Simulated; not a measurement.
# Na5SCoO2, PBE: a self-consistent calculation at fixed positions

Program: an electronic-structure code (development build), plane waves with its own PAW datasets. The cell is strained, with displaced atoms. It was generated, and needn't be a real material.

## Input

Lengths are in Å, energies in eV and positions fractional. Keys for the starting density, mixing and convergence are left out.

```yaml
crystal:
  lattice:
    - [4.571181, -0.046784, 0.043063]
    - [-0.046784, 4.533111, -0.029994]
    - [0.075449, -0.052552, 8.070724]
  atoms:
    - { symbol: Na, position: [0.030794, 0.971014, 0.481512] }
    - { symbol: S, position: [0.495215, 0.46967, 0.477667] }
    - { symbol: Na, position: [0.044925, 0.499212, 0.255414] }
    - { symbol: Na, position: [0.528922, 0.997486, 0.257242] }
    - { symbol: Na, position: [0.023733, 0.48085, 0.737789] }
    - { symbol: Na, position: [0.526563, 0.983997, 0.745865] }
    - { symbol: Co, position: [0.00375, 0.043299, 0.980935] }
    - { symbol: O, position: [0.997415, 0.004649, 0.207426] }
    - { symbol: O, position: [0.005391, 0.991187, 0.779403] }
kpoints:
  mp_grid: { grid: [4, 4, 3], shift: [0.5, 0.5, 0.5] }
magnetization:
  spin_polarized: true
scf:
  occupations: { method: fermi_dirac }
hamiltonian:
  pseudopotentials: { kind: paw }
  xc: pbe
basis:
  ecutwfc: 420
```

## Result

- Free energy: -14599.4307 eV per cell, -1622.1590 eV per atom (its zero depends on the PAW datasets)
- Energy extrapolated to zero smearing: -14599.4242 eV per cell
- Valence electrons: 80
- k-points at the start of the run: 24
- Spin: collinear
- Total spin moment of the cell: about 2.0 μB

Electrons near each atom are the smooth valence density's integral over a sphere (radii in Å: Na 1.40, S 1.32, Co 1.39, O 0.95). The spheres may overlap, only waves up to 11 Å⁻¹ are summed, and the values aren't ionic charges. The spin moments are the program's own, from other spheres that don't overlap.

| Atom | Electrons | Spin moment, μB |
|---|---|---|
| Na 1 | 8.37 | 0.00 |
| S 2 | 5.27 | 0.00 |
| Na 3 | 8.42 | 0.00 |
| Na 4 | 8.43 | 0.00 |
| Na 5 | 8.40 | 0.00 |
| Na 6 | 8.38 | 0.00 |
| Co 7 | 17.54 | 1.53 |
| O 8 | 5.66 | 0.12 |
| O 9 | 5.79 | 0.15 |

Long-wave Fourier components of the smooth valence density, as its integral over the cell times exp(-iG·r), in electrons:

| h k l | d, Å | Re | Im |
|---|---|---|---|
| 0 0 1 | 8.069 | 3.37 | 0.23 |
| 1 0 0 | 4.570 | 28.5 | -2.66 |
| 0 1 0 | 4.532 | 28.2 | -3.40 |
| 0 0 2 | 4.035 | -13.9 | 5.09 |
| 1 0 1 | 4.008 | 12.2 | 2.92 |
| 0 1 -1 | 3.973 | 12.5 | -5.74 |
| 1 0 -1 | 3.945 | 13.5 | -0.37 |
| 0 1 1 | 3.930 | 13.0 | -2.89 |
| 1 -1 0 | 3.251 | 4.91 | 6.92 |
| 1 1 0 | 3.186 | 4.47 | 0.53 |
| 1 0 2 | 3.053 | 8.29 | 1.23 |
| 1 -1 1 | 3.039 | 5.93 | 6.10 |
| 0 1 -2 | 3.033 | 6.78 | -6.51 |
| 1 0 -2 | 2.997 | 7.51 | -3.27 |

This state isn't known to be the ground state.
